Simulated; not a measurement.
# Si2Y, a composed functional: a self-consistent calculation at fixed positions

Program: an electronic-structure code (development build), plane waves with its own PAW datasets. The cell is a known structure type with other elements put in, at an estimated volume. It was generated, and needn't be a real material.

## Input

Lengths are in Å, energies in eV and positions fractional. Keys for the starting density, mixing and convergence are left out.

```yaml
crystal:
  lattice:
    - [3.858359, 0.0, 0.0]
    - [-1.929179, 3.341439, 0.0]
    - [0.0, 0.0, 4.140432]
  atoms:
    - { symbol: Si, position: [0.3333, 0.6667, 0.5] }
    - { symbol: Si, position: [0.6666, 0.3333, 0.5] }
    - { symbol: "Y", position: [0.0, 0.0, 0.0] }
kpoints:
  mp_grid: { grid: [5, 5, 4], shift: [0.0, 0.0, 0.5] }
magnetization:
  spin_polarized: false
scf:
  occupations: { method: methfessel_paxton, width: 0.2949 }
  lower_state_search: "off"
hamiltonian:
  pseudopotentials: { kind: paw }
  xc: { exchange: r2scan, correlation: pbesol }
basis:
  ecutwfc: 500
```

## Result

- Free energy: -5150.7667 eV per cell, -1716.9222 eV per atom (its zero depends on the PAW datasets)
- Energy extrapolated to zero smearing: -5150.7649 eV per cell
- Valence electrons: 19
- k-points at the start of the run: 18
- Spin: not polarised

Electrons near each atom are the smooth valence density's integral over a sphere (radii in Å: Si 1.40, Y 1.40). The spheres may overlap, only waves up to 11 Å⁻¹ are summed, and the values aren't ionic charges.

| Atom | Electrons |
|---|---|
| Si 1 | 3.96 |
| Si 2 | 3.96 |
| Y 3 | 8.95 |

Long-wave Fourier components of the smooth valence density, as its integral over the cell times exp(-iG·r), in electrons:

| h k l | d, Å | Re | Im |
|---|---|---|---|
| 0 0 1 | 4.140 | 2.94 | 0.00 |
| 0 1 0 | 3.341 | 4.41 | 0.00 |
| 1 0 0 | 3.341 | 4.40 | 0.00 |
| 1 -1 0 | 3.341 | 4.40 | 0.00 |
| 0 1 1 | 2.600 | 5.01 | 0.00 |
| 0 1 -1 | 2.600 | 5.01 | 0.00 |
| 1 0 1 | 2.600 | 5.01 | 0.00 |
| 1 0 -1 | 2.600 | 5.01 | 0.00 |
| 1 -1 1 | 2.600 | 5.01 | 0.00 |
| 1 -1 -1 | 2.600 | 5.01 | 0.00 |
| 0 0 2 | 2.070 | 3.09 | 0.00 |
| 1 1 0 | 1.929 | 2.52 | 0.00 |
| 1 -2 0 | 1.929 | 2.52 | 0.00 |
| 2 -1 0 | 1.929 | 2.52 | 0.00 |

This state isn't known to be the ground state.
